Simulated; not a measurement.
# Ni6N2, PBE +U: a self-consistent calculation at fixed positions

Program: an electronic-structure code (development build), plane waves with its own PAW datasets. The cell is a known structure type with other elements put in, at an estimated volume. It was generated, and needn't be a real material.

## Input

Lengths are in Å, energies in eV and positions fractional. Keys for the starting density, mixing and convergence are left out.

```yaml
crystal:
  lattice:
    - [4.62080641, 0.0, 0.0]
    - [-2.3104032, 4.00174008, 0.0]
    - [0.0, 0.0, 4.30530638]
  atoms:
    - { symbol: Ni, position: [0.0, 0.6667, 0.25] }
    - { symbol: Ni, position: [0.3333, 0.3333, 0.25] }
    - { symbol: Ni, position: [0.6667, 0.0, 0.25] }
    - { symbol: Ni, position: [0.3333, 0.0, 0.75] }
    - { symbol: Ni, position: [0.6667, 0.6667, 0.75] }
    - { symbol: Ni, position: [0.0, 0.3333, 0.75] }
    - { symbol: "N", position: [0.3333, 0.6667, 0.5] }
    - { symbol: "N", position: [0.6667, 0.3333, 0.0] }
kpoints:
  mp_grid: { grid: [5, 5, 4], shift: [0.0, 0.0, 0.0] }
magnetization:
  spin_polarized: false
scf:
  occupations: { method: fermi_dirac }
hamiltonian:
  pseudopotentials: { kind: paw }
  xc: pbe
  hubbard:
    projectors: all-electron-ortho-atomic
    sites: [{ species: Ni, l: d, u: 4.18, j: 0.86 }]
basis:
  ecutwfc: 420
```

## Result

- Free energy: -35795.8945 eV per cell, -4474.4868 eV per atom (its zero depends on the PAW datasets)
- Energy extrapolated to zero smearing: -35795.8252 eV per cell
- Valence electrons: 118
- k-points at the start of the run: 27
- Spin: not polarised

Electrons near each atom are the smooth valence density's integral over a sphere (radii in Å: Ni 1.38, N 1.02). The spheres may overlap, only waves up to 11 Å⁻¹ are summed, and the values aren't ionic charges.

| Atom | Electrons |
|---|---|
| Ni 1 | 18.29 |
| Ni 2 | 18.29 |
| Ni 3 | 18.29 |
| Ni 4 | 18.29 |
| Ni 5 | 18.29 |
| Ni 6 | 18.29 |
| N 7 | 5.13 |
| N 8 | 5.13 |

Eigenvalues of the Hubbard occupation matrices (for one spin):

- Ni 1 3d: 0.79 0.82 0.93 0.95 0.95
- Ni 2 3d: 0.79 0.82 0.93 0.95 0.95
- Ni 3 3d: 0.79 0.82 0.93 0.95 0.95
- Ni 4 3d: 0.79 0.82 0.93 0.95 0.95
- Ni 5 3d: 0.79 0.82 0.93 0.95 0.95
- Ni 6 3d: 0.79 0.82 0.93 0.95 0.95

Long-wave Fourier components of the smooth valence density, as its integral over the cell times exp(-iG·r), in electrons:

| h k l | d, Å | Re | Im |
|---|---|---|---|
| 0 1 0 | 4.002 | -3.85 | 0.00 |
| 1 0 0 | 4.002 | -3.85 | 0.00 |
| 1 -1 0 | 4.002 | -3.85 | 0.00 |
| 0 1 1 | 2.931 | 0.00 | -5.49 |
| 0 1 -1 | 2.931 | 0.00 | -5.49 |
| 1 0 1 | 2.931 | 0.00 | 5.49 |
| 1 0 -1 | 2.931 | 0.00 | 5.49 |
| 1 -1 1 | 2.931 | 0.00 | -5.49 |
| 1 -1 -1 | 2.931 | 0.00 | -5.49 |
| 1 1 0 | 2.310 | -30.1 | 0.00 |
| 2 -1 0 | 2.310 | -30.1 | 0.00 |
| 1 -2 0 | 2.310 | -30.1 | 0.00 |
| 0 0 2 | 2.153 | -62.2 | 0.00 |
| 1 1 1 | 2.036 | 55.4 | 0.00 |

This state isn't known to be the ground state.
